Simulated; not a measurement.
# S6Ta5, PBE: a self-consistent calculation at fixed positions

Program: an electronic-structure code (development build), plane waves with its own PAW datasets. The cell is a known structure type with other elements put in, at an estimated volume. It was generated, and needn't be a real material.

## Input

Lengths are in Å, energies in eV and positions fractional. Keys for the starting density, mixing and convergence are left out.

```yaml
crystal:
  lattice:
    - [0.0, 3.729128, 0.0]
    - [13.427711, -1.864564, 0.0]
    - [0.0, 0.0, -3.908544]
  atoms:
    - { symbol: S, position: [0.0832, 0.1664, 0.5] }
    - { symbol: S, position: [0.9168, 0.8336, 0.5] }
    - { symbol: Ta, position: [0.0, 0.0, 0.0] }
    - { symbol: S, position: [0.2734, 0.5468, 0.0] }
    - { symbol: S, position: [0.7266, 0.4532, 0.0] }
    - { symbol: Ta, position: [0.38554, 0.77108, 0.0] }
    - { symbol: Ta, position: [0.61446, 0.22892, 0.0] }
    - { symbol: Ta, position: [0.19434, 0.38868, 0.5] }
    - { symbol: Ta, position: [0.80566, 0.61132, 0.5] }
    - { symbol: S, position: [0.4603, 0.9206, 0.5] }
    - { symbol: S, position: [0.5397, 0.0794, 0.5] }
kpoints:
  mp_grid: { grid: [5, 2, 5], shift: [0.5, 0.0, 0.0] }
magnetization:
  spin_polarized: false
scf:
  occupations: { method: fermi_dirac, width: 0.0121 }
  lower_state_search: "off"
hamiltonian:
  pseudopotentials: { kind: paw }
  xc: pbe
basis:
  ecutwfc: 420
```

## Result

- Free energy: -55061.3347 eV per cell, -5005.5759 eV per atom (its zero depends on the PAW datasets)
- Energy extrapolated to zero smearing: -55061.3297 eV per cell
- Valence electrons: 101
- k-points at the start of the run: 18
- Spin: not polarised

Electrons near each atom are the smooth valence density's integral over a sphere (radii in Å: S 1.32, Ta 1.40). The spheres may overlap, only waves up to 11 Å⁻¹ are summed, and the values aren't ionic charges.

| Atom | Electrons |
|---|---|
| S 1 | 5.63 |
| S 2 | 5.63 |
| Ta 3 | 10.89 |
| S 4 | 5.57 |
| S 5 | 5.57 |
| Ta 6 | 10.83 |
| Ta 7 | 10.83 |
| Ta 8 | 10.80 |
| Ta 9 | 10.80 |
| S 10 | 5.85 |
| S 11 | 5.85 |

Long-wave Fourier components of the smooth valence density, as its integral over the cell times exp(-iG·r), in electrons:

| h k l | d, Å | Re | Im |
|---|---|---|---|
| 0 1 0 | 13.428 | 1.52 | 0.00 |
| 0 2 0 | 6.714 | 2.23 | 0.00 |
| 0 3 0 | 4.476 | -1.22 | 0.00 |
| 0 0 1 | 3.909 | 1.18 | 0.00 |
| 0 1 1 | 3.753 | 6.47 | 0.00 |
| 0 1 -1 | 3.753 | 6.47 | 0.00 |
| 1 0 0 | 3.694 | -0.29 | 0.00 |
| 1 -1 0 | 3.694 | -0.29 | 0.00 |
| 1 1 0 | 3.442 | 0.90 | 0.00 |
| 1 -2 0 | 3.442 | 0.91 | 0.00 |
| 0 2 1 | 3.378 | -4.51 | 0.00 |
| 0 2 -1 | 3.378 | -4.51 | 0.00 |
| 0 4 0 | 3.357 | 2.91 | 0.00 |
| 1 2 0 | 3.063 | 21.7 | 0.00 |

This state isn't known to be the ground state.
